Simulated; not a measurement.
# Ca2Au2F8, r2SCAN: a self-consistent calculation at fixed positions

Program: an electronic-structure code (development build), plane waves with its own PAW datasets. The cell is a known structure type with other elements put in, then strained and with its atoms displaced. It was generated, and needn't be a real material.

## Input

Lengths are in Å, energies in eV and positions fractional. Keys for the starting density, mixing and convergence are left out.

```yaml
crystal:
  lattice:
    - [-0.0051, 5.458878, 0.001493]
    - [5.450617, -0.0051, 0.006464]
    - [2.716555, 2.725456, -5.239717]
  atoms:
    - { symbol: Ca, position: [0.275411, 0.266156, 0.484637] }
    - { symbol: Ca, position: [0.71732, 0.74921, 0.501053] }
    - { symbol: Au, position: [0.491762, 0.982303, 0.010024] }
    - { symbol: Au, position: [0.002117, 0.476731, 0.018284] }
    - { symbol: F, position: [0.843156, 0.321266, 0.719793] }
    - { symbol: F, position: [0.314578, 0.472547, 0.744644] }
    - { symbol: F, position: [0.427505, 0.931518, 0.771566] }
    - { symbol: F, position: [0.942881, 0.79613, 0.737692] }
    - { symbol: F, position: [0.719646, 0.561884, 0.284035] }
    - { symbol: F, position: [0.206815, 0.721041, 0.231456] }
    - { symbol: F, position: [0.037381, 0.219665, 0.269542] }
    - { symbol: F, position: [0.555062, 0.062368, 0.26512] }
kpoints:
  mp_grid: { grid: [4, 4, 4], shift: [0.0, 0.0, 0.5] }
magnetization:
  spin_polarized: false
scf:
  occupations: { method: gaussian, width: 0.0881 }
  lower_state_search: "off"
hamiltonian:
  pseudopotentials: { kind: paw }
  xc: r2scan
basis:
  ecutwfc: 500
```

## Result

- Free energy: -36450.5975 eV per cell, -3037.5498 eV per atom (its zero depends on the PAW datasets)
- Energy extrapolated to zero smearing: -36450.5762 eV per cell
- Valence electrons: 114
- k-points at the start of the run: 32
- Spin: not polarised

Electrons near each atom are the smooth valence density's integral over a sphere (radii in Å: Ca 1.40, Au 1.40, F 0.96). The spheres may overlap, only waves up to 11 Å⁻¹ are summed, and the values aren't ionic charges.

| Atom | Electrons |
|---|---|
| Ca 1 | 8.43 |
| Ca 2 | 8.66 |
| Au 3 | 18.82 |
| Au 4 | 18.73 |
| F 5 | 6.74 |
| F 6 | 6.84 |
| F 7 | 6.85 |
| F 8 | 6.74 |
| F 9 | 6.82 |
| F 10 | 6.98 |
| F 11 | 6.95 |
| F 12 | 6.79 |

Long-wave Fourier components of the smooth valence density, as its integral over the cell times exp(-iG·r), in electrons:

| h k l | d, Å | Re | Im |
|---|---|---|---|
| 0 0 1 | 5.244 | 12.9 | -3.31 |
| 1 0 0 | 4.843 | -0.68 | -1.21 |
| 0 1 0 | 4.841 | -2.14 | 1.46 |
| 1 0 1 | 4.841 | 2.16 | -4.52 |
| 0 1 1 | 4.832 | -0.24 | 0.84 |
| 1 -1 0 | 3.861 | -25.7 | 4.48 |
| 1 1 1 | 3.853 | -21.6 | 1.06 |
| 1 -1 1 | 3.111 | -37.2 | 5.00 |
| 1 1 0 | 3.108 | -35.3 | -6.25 |
| 1 -1 -1 | 3.107 | -35.3 | -0.70 |
| 1 1 2 | 3.102 | -31.0 | -2.50 |
| 0 1 -1 | 2.946 | 4.63 | 2.14 |
| 1 0 -1 | 2.945 | -0.32 | -3.65 |
| 1 0 2 | 2.943 | -3.85 | -4.70 |

This state isn't known to be the ground state.
